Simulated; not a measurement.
# ScSnPd2, r2SCAN: a self-consistent calculation at fixed positions

Program: an electronic-structure code (development build), plane waves with its own PAW datasets. The cell is a known structure type with other elements put in, then strained and with its atoms displaced. It was generated, and needn't be a real material.

## Input

Lengths are in Å, energies in eV and positions fractional. Keys for the starting density, mixing and convergence are left out.

```yaml
crystal:
  lattice:
    - [-0.062143, 3.295353, 3.207547]
    - [3.297443, -0.081782, 3.227186]
    - [3.264358, 3.281908, -0.048697]
  atoms:
    - { symbol: Sc, position: [0.482398, 0.474702, 0.489297] }
    - { symbol: Sn, position: [0.067301, 0.987991, 0.939529] }
    - { symbol: Pd, position: [0.2572, 0.220097, 0.338735] }
    - { symbol: Pd, position: [0.768983, 0.76226, 0.73568] }
kpoints:
  mp_grid: { grid: [5, 5, 5], shift: [0.5, 0.5, 0.5] }
magnetization:
  spin_polarized: false
scf:
  occupations: { method: fermi_dirac }
  lower_state_search: "off"
hamiltonian:
  pseudopotentials: { kind: paw }
  xc: r2scan
basis:
  ecutwfc: 500
```

## Result

- Free energy: -22152.8371 eV per cell, -5538.2093 eV per atom (its zero depends on the PAW datasets)
- Energy extrapolated to zero smearing: -22152.8110 eV per cell
- Valence electrons: 61
- k-points at the start of the run: 63
- Spin: not polarised

Electrons near each atom are the smooth valence density's integral over a sphere (radii in Å: Sc 1.40, Sn 1.40, Pd 1.40). The spheres may overlap, only waves up to 11 Å⁻¹ are summed, and the values aren't ionic charges.

| Atom | Electrons |
|---|---|
| Sc 1 | 9.70 |
| Sn 2 | 12.56 |
| Pd 3 | 17.63 |
| Pd 4 | 17.43 |

Long-wave Fourier components of the smooth valence density, as the integral over the cell of the density times exp(-iG·r), in electrons:

| h k l | d, Å | Re | Im |
|---|---|---|---|
| 0 1 0 | 3.854 | 5.97 | -0.24 |
| 1 0 0 | 3.823 | 2.45 | -4.92 |
| 0 0 1 | 3.805 | -6.93 | 5.13 |
| 1 1 1 | 3.729 | 6.67 | -3.27 |
| 1 0 1 | 3.328 | -7.38 | 8.42 |
| 0 1 1 | 3.311 | -9.70 | 9.88 |
| 1 1 0 | 3.241 | -9.82 | -0.51 |
| 1 -1 0 | 2.382 | 29.1 | -5.87 |
| 0 1 -1 | 2.347 | 26.7 | 3.29 |
| 1 0 -1 | 2.327 | 26.0 | -1.68 |
| 1 1 2 | 2.314 | 24.2 | -3.24 |
| 1 2 1 | 2.305 | 27.9 | -0.73 |
| 2 1 1 | 2.298 | 26.7 | -6.27 |
| 1 -1 1 | 2.027 | -4.67 | 1.52 |

This state isn't known to be the ground state.
